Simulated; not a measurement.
# Cl2, PBE: a self-consistent calculation at fixed positions

Program: an electronic-structure code (development build), plane waves with its own PAW datasets. The system is an isolated atom, molecule or cluster in a periodic box.

## Input

Lengths are in Å, energies in eV and positions fractional. Keys for the starting density, mixing and convergence are left out.

```yaml
crystal:
  lattice:
    - [9.898343, 0.0, 0.0]
    - [0.0, 8.459054, 0.0]
    - [0.0, 0.0, 10.551172]
  atoms:
    - { symbol: Cl, position: [0.926881, 0.596055, 0.01714] }
    - { symbol: Cl, position: [0.055412, 0.754958, 0.122093] }
kpoints:
  mp_grid: { grid: [1, 1, 1], shift: [0.0, 0.0, 0.0] }
magnetization:
  spin_polarized: false
scf:
  occupations: { method: fermi_dirac }
  lower_state_search: "off"
hamiltonian:
  pseudopotentials: { kind: paw }
  xc: pbe
basis:
  ecutwfc: 420
```

## Result

- Free energy: -2158.7161 eV per cell, -1079.3581 eV per atom (its zero depends on the PAW datasets)
- Energy extrapolated to zero smearing: -2158.7161 eV per cell
- Valence electrons: 14
- k-points at the start of the run: 1
- Spin: not polarised

Electrons near each atom are the smooth valence density's integral over a sphere (radii in Å: Cl 1.28). The spheres may overlap, only waves up to 11 Å⁻¹ are summed, and the values aren't ionic charges.

| Atom | Electrons |
|---|---|
| Cl 1 | 6.04 |
| Cl 2 | 6.04 |

Long-wave Fourier components of the smooth valence density, as its integral over the cell times exp(-iG·r), in electrons:

| h k l | d, Å | Re | Im |
|---|---|---|---|
| 0 0 1 | 10.551 | 11.3 | -5.28 |
| 1 0 0 | 9.898 | 12.0 | 0.67 |
| 0 1 0 | 8.459 | -5.06 | 10.0 |
| 1 0 1 | 7.219 | 8.55 | -3.43 |
| 1 0 -1 | 7.219 | 10.7 | 5.78 |
| 0 1 1 | 6.600 | -0.25 | 8.19 |
| 0 1 -1 | 6.600 | -9.26 | 7.26 |
| 1 1 0 | 6.431 | -3.74 | 6.47 |
| 1 -1 0 | 6.431 | -4.72 | -10.8 |
| 1 1 1 | 5.491 | -0.33 | 3.81 |
| 1 1 -1 | 5.491 | -7.72 | 5.40 |
| 1 -1 1 | 5.491 | -8.13 | -7.15 |
| 1 -1 -1 | 5.491 | 0.25 | -10.2 |
| 0 0 2 | 5.276 | 5.59 | -6.69 |

This state isn't known to be the ground state.
